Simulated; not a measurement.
# Ag4W4, r2SCAN: a self-consistent calculation at fixed positions

Program: an electronic-structure code (development build), plane waves with its own PAW datasets. The cell is a known structure type with other elements put in, at an estimated volume. It was generated, and needn't be a real material.

## Input

Lengths are in Å, energies in eV and positions fractional. Keys for the starting density, mixing and convergence are left out.

```yaml
crystal:
  lattice:
    - [-7.65611485, 0.0, 0.0]
    - [0.0, -4.01029413, 5.53713859]
    - [0.0, 4.01029413, 5.53713859]
  atoms:
    - { symbol: Ag, position: [0.875, 0.875, 0.875] }
    - { symbol: Ag, position: [0.625, 0.375, 0.375] }
    - { symbol: Ag, position: [0.375, 0.625, 0.625] }
    - { symbol: Ag, position: [0.125, 0.125, 0.125] }
    - { symbol: W, position: [0.75, 0.875, 0.375] }
    - { symbol: W, position: [0.25, 0.625, 0.125] }
    - { symbol: W, position: [0.25, 0.125, 0.625] }
    - { symbol: W, position: [0.75, 0.375, 0.875] }
kpoints:
  mp_grid: { grid: [3, 3, 3], shift: [0.0, 0.0, 0.0] }
magnetization:
  spin_polarized: false
scf:
  occupations: { method: fermi_dirac }
  lower_state_search: "off"
hamiltonian:
  pseudopotentials: { kind: paw }
  xc: r2scan
basis:
  ecutwfc: 500
```

## Result

- Free energy: -71966.5395 eV per cell, -8995.8174 eV per atom (its zero depends on the PAW datasets)
- Energy extrapolated to zero smearing: -71966.0803 eV per cell
- Valence electrons: 132
- k-points at the start of the run: 8
- Spin: not polarised

Electrons near each atom are the smooth valence density's integral over a sphere (radii in Å: Ag 1.40, W 1.40). The spheres may overlap, only waves up to 11 Å⁻¹ are summed, and the values aren't ionic charges.

| Atom | Electrons |
|---|---|
| Ag 1 | 17.76 |
| Ag 2 | 17.76 |
| Ag 3 | 17.76 |
| Ag 4 | 17.76 |
| W 5 | 11.65 |
| W 6 | 11.65 |
| W 7 | 11.65 |
| W 8 | 11.65 |

Long-wave Fourier components of the smooth valence density, as its integral over the cell times exp(-iG·r), in electrons:

| h k l | d, Å | Re | Im |
|---|---|---|---|
| 1 0 1 | 4.953 | 32.3 | 0.00 |
| 1 0 -1 | 4.953 | 32.3 | 0.00 |
| 1 1 0 | 4.953 | 32.3 | 0.00 |
| 1 -1 0 | 4.953 | 32.3 | 0.00 |
| 1 1 1 | 4.487 | -3.97 | 0.00 |
| 1 -1 -1 | 4.487 | 3.97 | 0.00 |
| 0 1 -1 | 4.010 | 22.4 | 0.00 |
| 2 0 0 | 3.828 | -36.0 | 0.00 |
| 2 0 1 | 3.298 | -38.1 | 0.00 |
| 2 0 -1 | 3.298 | 38.1 | 0.00 |
| 2 1 0 | 3.298 | -38.1 | 0.00 |
| 2 -1 0 | 3.298 | 38.1 | 0.00 |
| 0 0 2 | 3.248 | 0.04 | 0.00 |
| 0 2 0 | 3.248 | 0.04 | 0.00 |

This state isn't known to be the ground state.
